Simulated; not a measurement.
# TlClO4, Hartree-Fock: a self-consistent calculation at fixed positions

Program: an electronic-structure code (development build), plane waves with its own PAW datasets. The cell is strained, with displaced atoms. It was generated, and needn't be a real material.

## Input

Lengths are in Å, energies in eV and positions fractional. Keys for the starting density, mixing and convergence are left out.

```yaml
crystal:
  lattice:
    - [0.007996, 3.804515, 3.782051]
    - [3.827433, -0.006733, 3.79678]
    - [3.809169, 3.80098, 0.011531]
  atoms:
    - { symbol: Tl, position: [0.50157, 0.504619, 0.487659] }
    - { symbol: Cl, position: [0.009322, 0.996295, 0.996831] }
    - { symbol: O, position: [0.140923, 0.115616, 0.133745] }
    - { symbol: O, position: [0.617522, 0.130023, 0.13043] }
    - { symbol: O, position: [0.120547, 0.127027, 0.613544] }
    - { symbol: O, position: [0.125794, 0.62183, 0.116231] }
kpoints:
  mp_grid: { grid: [3, 2, 3], shift: [0, 0, 0] }
magnetization:
  spin_polarized: false
scf:
  occupations: { method: fermi_dirac }
hamiltonian:
  pseudopotentials: { kind: paw }
  xc: hf
basis:
  ecutwfc: 420
```

## Result

The hybrid ran on the mesh above. Its free energy and density were then corrected to a 4×4×4 mesh, by adding the change that a PBE run showed between the two meshes.

- Free energy: -14598.4781 eV per cell, -2433.0797 eV per atom (its zero depends on the PAW datasets)
- Valence electrons: 44
- k-points at the start of the run: 10
- Spin: not polarised

Electrons near each atom are the smooth valence density's integral over a sphere (radii in Å: Tl 1.40, Cl 1.28, O 0.95). The spheres may overlap, only waves up to 11 Å⁻¹ are summed, and the values aren't ionic charges.

| Atom | Electrons |
|---|---|
| Tl 1 | 11.06 |
| Cl 2 | 7.34 |
| O 3 | 5.57 |
| O 4 | 5.56 |
| O 5 | 5.61 |
| O 6 | 5.65 |

Long-wave Fourier components of the smooth valence density, as its integral over the cell times exp(-iG·r), in electrons:

| h k l | d, Å | Re | Im |
|---|---|---|---|
| 0 1 0 | 4.405 | 2.54 | -7.08 |
| 1 1 1 | 4.394 | 1.72 | 7.88 |
| 1 0 0 | 4.382 | 2.08 | -8.02 |
| 0 0 1 | 4.377 | 2.20 | -8.43 |
| 0 1 1 | 3.814 | 11.6 | 0.59 |
| 1 0 1 | 3.806 | 11.4 | 0.47 |
| 1 1 0 | 3.784 | 12.2 | -0.42 |
| 1 -1 0 | 2.698 | 8.33 | -0.77 |
| 1 2 1 | 2.696 | 8.36 | -0.07 |
| 1 1 2 | 2.691 | 8.34 | 0.97 |
| 0 1 -1 | 2.684 | 8.27 | 0.31 |
| 2 1 1 | 2.682 | 8.37 | 1.40 |
| 1 0 -1 | 2.677 | 8.28 | -1.30 |
| 0 2 1 | 2.304 | -8.12 | -5.21 |

This state isn't known to be the ground state.
